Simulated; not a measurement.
# NbCu2Mn, HSE06: a self-consistent calculation at fixed positions

Program: an electronic-structure code (development build), plane waves with its own PAW datasets. The cell is a known structure type with other elements put in, then strained and with its atoms displaced. It was generated, and needn't be a real material.

## Input

Lengths are in Å, energies in eV and positions fractional. Keys for the starting density, mixing and convergence are left out.

```yaml
crystal:
  lattice:
    - [-0.011194, 2.975949, 2.984116]
    - [2.982677, -0.000855, 2.973777]
    - [2.981194, 2.964126, 0.000629]
  atoms:
    - { symbol: Nb, position: [0.039724, 0.980209, 0.963677], spin: 1.0 }
    - { symbol: Cu, position: [0.233497, 0.193282, 0.313182], spin: 1.0 }
    - { symbol: Cu, position: [0.753668, 0.709972, 0.758683], spin: 1.0 }
    - { symbol: Mn, position: [0.474774, 0.4865, 0.5432], spin: 4.5 }
kpoints:
  mp_grid: { grid: [3, 3, 3], shift: [0, 0, 0] }
magnetization:
  spin_polarized: true
scf:
  occupations: { method: fermi_dirac }
hamiltonian:
  pseudopotentials: { kind: paw }
  xc: hse06
basis:
  ecutwfc: 420
```

## Result

The hybrid ran on the mesh above. Its free energy and density were then corrected to a 5×5×5 mesh, by adding the change that a PBE run showed between the two meshes.

- Free energy: -21699.1476 eV per cell, -5424.7869 eV per atom (its zero depends on the PAW datasets)
- Valence electrons: 66
- k-points at the start of the run: 14
- Spin: collinear
- Total spin moment of the cell: about 4.6 μB

Electrons near each atom are the smooth valence density's integral over a sphere (radii in Å: Nb 1.40, Cu 1.40, Mn 1.40). The spheres may overlap, only waves up to 11 Å⁻¹ are summed, and the values aren't ionic charges. The spin moments are the program's own, from other spheres that don't overlap.

| Atom | Electrons | Spin moment, μB |
|---|---|---|
| Nb 1 | 11.56 | -0.02 |
| Cu 2 | 19.30 | 0.07 |
| Cu 3 | 19.20 | 0.07 |
| Mn 4 | 14.53 | 4.03 |

Long-wave Fourier components of the smooth valence density, as its integral over the cell times exp(-iG·r), in electrons:

| h k l | d, Å | Re | Im |
|---|---|---|---|
| 1 0 0 | 3.453 | -1.55 | -3.64 |
| 0 1 0 | 3.437 | -1.89 | 0.51 |
| 1 1 1 | 3.435 | -1.75 | 1.31 |
| 0 0 1 | 3.434 | -8.35 | 5.99 |
| 0 1 1 | 2.987 | -12.5 | -1.84 |
| 1 1 0 | 2.979 | -10.6 | -8.18 |
| 1 0 1 | 2.970 | -11.6 | 4.06 |
| 1 0 -1 | 2.113 | 33.0 | 7.52 |
| 1 -1 0 | 2.111 | 34.5 | -7.07 |
| 2 1 1 | 2.107 | 35.1 | 4.19 |
| 1 2 1 | 2.106 | 33.3 | 11.1 |
| 1 1 2 | 2.102 | 34.1 | -3.50 |
| 0 1 -1 | 2.099 | 31.1 | 14.0 |
| 1 -1 -1 | 1.804 | -7.62 | -3.81 |

This state isn't known to be the ground state.
